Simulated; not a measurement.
# Se4I4Cu4Hg4, a composed functional: a self-consistent calculation at fixed positions

Program: an electronic-structure code (development build), plane waves with its own PAW datasets. The cell is a crystal's, with a point defect. It was generated, and needn't be a real material.

## Input

Lengths are in Å, energies in eV and positions fractional. Keys for the starting density, mixing and convergence are left out.

```yaml
crystal:
  lattice:
    - [7.016363, -0.004221, -0.002463]
    - [-0.004904, 8.218394, 0.003303]
    - [-0.002398, 0.002768, 6.96926]
  atoms:
    - { symbol: Se, position: [0.101916, 0.138373, 0.324158] }
    - { symbol: I, position: [0.889371, 0.846661, 0.794423] }
    - { symbol: Se, position: [0.430513, 0.63745, 0.774038] }
    - { symbol: Se, position: [0.612523, 0.348037, 0.293205] }
    - { symbol: Cu, position: [0.452515, 0.127955, 0.390848] }
    - { symbol: Cu, position: [0.569037, 0.867426, 0.909145] }
    - { symbol: Cu, position: [0.053507, 0.633444, 0.857405] }
    - { symbol: Cu, position: [0.926206, 0.352031, 0.399419] }
    - { symbol: Hg, position: [0.011965, 0.051515, 0.974982] }
    - { symbol: Hg, position: [0.95145, 0.957589, 0.488121] }
    - { symbol: Hg, position: [0.456257, 0.539231, 0.470982] }
    - { symbol: Hg, position: [0.520899, 0.500256, 0.059681] }
    - { symbol: I, position: [0.407624, 0.122533, 0.779935] }
    - { symbol: I, position: [0.542194, 0.850423, 0.284831] }
    - { symbol: Se, position: [0.067207, 0.648766, 0.241666] }
    - { symbol: I, position: [0.877484, 0.369981, 0.760939] }
kpoints:
  mp_grid: { grid: [3, 3, 3], shift: [0.5, 0.0, 0.5] }
magnetization:
  spin_polarized: false
scf:
  occupations: { method: methfessel_paxton, width: 0.0506 }
  lower_state_search: "off"
hamiltonian:
  pseudopotentials: { kind: paw }
  xc: { exchange: { pbe: 0.19, slater: 0.81 }, correlation: pbe }
basis:
  ecutwfc: 420
```

## Result

- Free energy: -130992.5217 eV per cell, -8187.0326 eV per atom (its zero depends on the PAW datasets)
- Energy extrapolated to zero smearing: -130992.5217 eV per cell
- Valence electrons: 288
- k-points at the start of the run: 14
- Spin: not polarised

Electrons near each atom are the smooth valence density's integral over a sphere (radii in Å: Se 1.40, I 1.40, Cu 1.40, Hg 1.40). The spheres may overlap, only waves up to 11 Å⁻¹ are summed, and the values aren't ionic charges.

| Atom | Electrons |
|---|---|
| Se 1 | 15.56 |
| I 2 | 15.85 |
| Se 3 | 15.44 |
| Se 4 | 15.85 |
| Cu 5 | 18.70 |
| Cu 6 | 18.78 |
| Cu 7 | 18.80 |
| Cu 8 | 18.73 |
| Hg 9 | 18.82 |
| Hg 10 | 19.05 |
| Hg 11 | 18.90 |
| Hg 12 | 18.94 |
| I 13 | 15.08 |
| I 14 | 15.13 |
| Se 15 | 14.77 |
| I 16 | 15.11 |

Long-wave Fourier components of the smooth valence density, as the integral over the cell of the density times exp(-iG·r), in electrons:

| h k l | d, Å | Re | Im |
|---|---|---|---|
| 0 1 0 | 8.218 | 1.57 | 5.81 |
| 1 0 0 | 7.016 | -4.53 | 10.2 |
| 0 0 1 | 6.969 | -6.00 | -4.52 |
| 1 -1 0 | 5.339 | 16.1 | 3.68 |
| 1 1 0 | 5.333 | 20.8 | -7.42 |
| 0 1 1 | 5.317 | -31.1 | 39.2 |
| 0 1 -1 | 5.313 | 30.2 | 28.7 |
| 1 0 -1 | 4.946 | 2.49 | -11.2 |
| 1 0 1 | 4.943 | -4.04 | 14.1 |
| 1 -1 -1 | 4.241 | 11.6 | 7.18 |
| 1 -1 1 | 4.236 | -6.65 | 3.20 |
| 1 1 -1 | 4.235 | 6.28 | 15.2 |
| 1 1 1 | 4.235 | -17.6 | -7.27 |
| 0 2 0 | 4.109 | 24.7 | -11.1 |

This state isn't known to be the ground state.
